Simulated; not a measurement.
# Sb2Rb2Nb2, a composed functional: a self-consistent calculation at fixed positions

Program: an electronic-structure code (development build), plane waves with its own PAW datasets. The cell is a known structure type with other elements put in, at an estimated volume. It was generated, and needn't be a real material.

## Input

Lengths are in Å, energies in eV and positions fractional. Keys for the starting density, mixing and convergence are left out.

```yaml
crystal:
  lattice:
    - [4.818106, 0.0, 0.0]
    - [0.0, 4.818106, 0.0]
    - [0.0, 0.0, 8.616784]
  atoms:
    - { symbol: Sb, position: [0.0, 0.5, 0.178] }
    - { symbol: Sb, position: [0.5, 0.0, 0.822] }
    - { symbol: Rb, position: [0.0, 0.5, 0.646] }
    - { symbol: Rb, position: [0.5, 0.0, 0.354] }
    - { symbol: Nb, position: [0.0, 0.0, 0.0] }
    - { symbol: Nb, position: [0.5, 0.5, 0.0] }
kpoints:
  mp_grid: { grid: [2, 2, 1], shift: [0, 0, 0] }
magnetization:
  spin_polarized: false
scf:
  occupations: { method: gaussian, width: 0.2456 }
hamiltonian:
  pseudopotentials: { kind: paw }
  xc: { exchange: pbe, correlation: pbe, exx: { coeff: 0.123 } }
basis:
  ecutwfc: 420
```

## Result

The hybrid ran on the mesh above. Its free energy and density were then corrected to a 4×4×2 mesh, by adding the change that a PBE run showed between the two meshes.

- Free energy: -28615.4242 eV per cell, -4769.2374 eV per atom (its zero depends on the PAW datasets)
- Valence electrons: 74
- k-points at the start of the run: 3
- Spin: not polarised

Electrons near each atom are the smooth valence density's integral over a sphere (radii in Å: Sb 1.40, Rb 1.40, Nb 1.40). The spheres may overlap, only waves up to 11 Å⁻¹ are summed, and the values aren't ionic charges.

| Atom | Electrons |
|---|---|
| Sb 1 | 13.27 |
| Sb 2 | 13.27 |
| Rb 3 | 7.47 |
| Rb 4 | 7.47 |
| Nb 5 | 11.11 |
| Nb 6 | 11.11 |

Long-wave Fourier components of the smooth valence density, as its integral over the cell times exp(-iG·r), in electrons:

| h k l | d, Å | Re | Im |
|---|---|---|---|
| 0 0 1 | 8.617 | 26.4 | 0.00 |
| 0 0 2 | 4.308 | 1.00 | 0.00 |
| 0 1 1 | 4.205 | 0.00 | 11.0 |
| 0 1 -1 | 4.205 | 0.00 | -11.0 |
| 1 0 1 | 4.205 | 0.00 | -11.0 |
| 1 0 -1 | 4.205 | 0.00 | 11.0 |
| 1 1 0 | 3.407 | -14.1 | 0.00 |
| 1 -1 0 | 3.407 | -14.1 | 0.00 |
| 0 1 2 | 3.212 | 0.00 | 23.4 |
| 0 1 -2 | 3.212 | 0.00 | -23.4 |
| 1 0 2 | 3.212 | 0.00 | -23.4 |
| 1 0 -2 | 3.212 | 0.00 | 23.4 |
| 1 1 1 | 3.168 | 11.6 | 0.00 |
| 1 1 -1 | 3.168 | 11.6 | 0.00 |

This state isn't known to be the ground state.
